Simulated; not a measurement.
# K2H2, a composed functional: a self-consistent calculation at fixed positions

Program: an electronic-structure code (development build), plane waves with its own PAW datasets. The cell is strained, with displaced atoms. It was generated, and needn't be a real material.

## Input

Lengths are in Å, energies in eV and positions fractional. Keys for the starting density, mixing and convergence are left out.

```yaml
crystal:
  lattice:
    - [-3.31178, 5.607302, 2.926131]
    - [2.878607, -0.080463, 2.653883]
    - [2.957191, 2.70588, -0.159047]
  atoms:
    - { symbol: K, position: [0.999729, 0.923202, 0.015553] }
    - { symbol: K, position: [0.518268, 0.456344, 0.982289] }
    - { symbol: H, position: [0.230954, 0.77664, 0.441917] }
    - { symbol: H, position: [0.75066, 0.306877, 0.464696] }
kpoints:
  mp_grid: { grid: [3, 5, 5], shift: [0.5, 0.5, 0.5] }
magnetization:
  spin_polarized: false
scf:
  occupations: { method: fermi_dirac }
  lower_state_search: "off"
hamiltonian:
  pseudopotentials: { kind: paw }
  xc: { exchange: r2scan, correlation: pbe }
basis:
  ecutwfc: 500
```

## Result

- Free energy: -3118.2111 eV per cell, -779.5528 eV per atom (its zero depends on the PAW datasets)
- Energy extrapolated to zero smearing: -3118.2111 eV per cell
- Valence electrons: 20
- k-points at the start of the run: 38
- Spin: not polarised

Electrons near each atom are the smooth valence density's integral over a sphere (radii in Å: K 1.40, H 0.66). The spheres may overlap, only waves up to 11 Å⁻¹ are summed, and the values aren't ionic charges.

| Atom | Electrons |
|---|---|
| K 1 | 7.85 |
| K 2 | 7.83 |
| H 3 | 0.61 |
| H 4 | 0.62 |

Long-wave Fourier components of the smooth valence density, as its integral over the cell times exp(-iG·r), in electrons:

| h k l | d, Å | Re | Im |
|---|---|---|---|
| 1 0 0 | 6.900 | 0.20 | 0.89 |
| 2 0 0 | 3.450 | 9.22 | -1.49 |
| 0 1 1 | 3.429 | 0.32 | 0.02 |
| 1 0 1 | 3.367 | -0.26 | -0.59 |
| 0 0 1 | 3.366 | 9.22 | -0.45 |
| 0 1 0 | 3.325 | -0.59 | 1.09 |
| 1 -1 0 | 3.252 | 8.08 | -5.12 |
| 1 1 1 | 3.133 | 8.21 | 3.25 |
| 1 -1 -1 | 3.011 | 10.9 | -4.30 |
| 1 1 0 | 2.791 | 10.4 | 2.64 |
| 2 0 1 | 2.772 | 10.8 | -0.37 |
| 1 0 -1 | 2.769 | 0.12 | 1.49 |
| 2 -1 0 | 2.666 | 0.03 | 0.08 |
| 2 1 1 | 2.494 | -0.62 | 0.87 |

This state isn't known to be the ground state.
